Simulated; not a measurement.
# O8V4, r2SCAN: a self-consistent calculation at fixed positions

Program: an electronic-structure code (development build), plane waves with its own PAW datasets. The cell is strained, with displaced atoms. It was generated, and needn't be a real material.

## Input

Lengths are in Å, energies in eV and positions fractional. Keys for the starting density, mixing and convergence are left out.

```yaml
crystal:
  lattice:
    - [4.55189485, 2.87220692, -0.03101647]
    - [4.57147616, -2.9030688, -0.03718787]
    - [0.05786586, -0.00493373, -4.54176611]
  atoms:
    - { symbol: O, position: [0.11758054, 0.12165273, 0.22113904] }
    - { symbol: O, position: [0.87010685, 0.88688065, 0.78152682] }
    - { symbol: V, position: [0.26965846, 0.73672765, 0.01096847] }
    - { symbol: V, position: [0.74277191, 0.25755945, 0.00064361] }
    - { symbol: V, position: [0.24064444, 0.24827304, 0.49288993] }
    - { symbol: V, position: [0.75520568, 0.7666667, 0.49868297] }
    - { symbol: O, position: [0.37968233, 0.89313614, 0.68873623] }
    - { symbol: O, position: [0.0941199, 0.63270973, 0.31313279] }
    - { symbol: O, position: [0.62548458, 0.10354336, 0.30083408] }
    - { symbol: O, position: [0.90047535, 0.36976684, 0.69226974] }
    - { symbol: O, position: [0.6061972, 0.59955983, 0.19594633] }
    - { symbol: O, position: [0.3938431, 0.3896647, 0.8048823] }
kpoints:
  mp_grid: { grid: [4, 4, 4], shift: [0.0, 0.5, 0.0] }
magnetization:
  spin_polarized: false
scf:
  occupations: { method: fermi_dirac }
  lower_state_search: "off"
hamiltonian:
  pseudopotentials: { kind: paw }
  xc: r2scan
basis:
  ecutwfc: 500
```

## Result

- Free energy: -16225.9098 eV per cell, -1352.1591 eV per atom (its zero depends on the PAW datasets)
- Energy extrapolated to zero smearing: -16225.7660 eV per cell
- Valence electrons: 100
- k-points at the start of the run: 32
- Spin: not polarised

Electrons near each atom are the smooth valence density's integral over a sphere (radii in Å: O 0.95, V 1.40). The spheres may overlap, only waves up to 11 Å⁻¹ are summed, and the values aren't ionic charges.

| Atom | Electrons |
|---|---|
| O 1 | 5.79 |
| O 2 | 5.78 |
| V 3 | 13.15 |
| V 4 | 13.35 |
| V 5 | 13.59 |
| V 6 | 13.74 |
| O 7 | 5.76 |
| O 8 | 5.80 |
| O 9 | 5.80 |
| O 10 | 5.77 |
| O 11 | 5.79 |
| O 12 | 5.75 |

Long-wave Fourier components of the smooth valence density, as the integral over the cell of the density times exp(-iG·r), in electrons:

| h k l | d, Å | Re | Im |
|---|---|---|---|
| 0 1 0 | 4.894 | 0.49 | -0.45 |
| 1 0 0 | 4.865 | -0.50 | 0.65 |
| 1 1 0 | 4.561 | 0.39 | 0.34 |
| 0 0 1 | 4.541 | -2.05 | -1.32 |
| 0 1 1 | 3.350 | -3.16 | -0.27 |
| 1 0 1 | 3.335 | -4.82 | 0.07 |
| 0 1 -1 | 3.308 | -4.08 | -0.59 |
| 1 0 -1 | 3.305 | -3.41 | 0.63 |
| 1 1 1 | 3.251 | 35.4 | -1.22 |
| 1 1 -1 | 3.186 | 35.8 | -0.13 |
| 1 -1 0 | 2.888 | 0.37 | 2.16 |
| 1 2 0 | 2.698 | -6.28 | 0.52 |
| 2 1 0 | 2.683 | -7.14 | 0.19 |
| 0 2 0 | 2.447 | -23.6 | 0.92 |

This state isn't known to be the ground state.
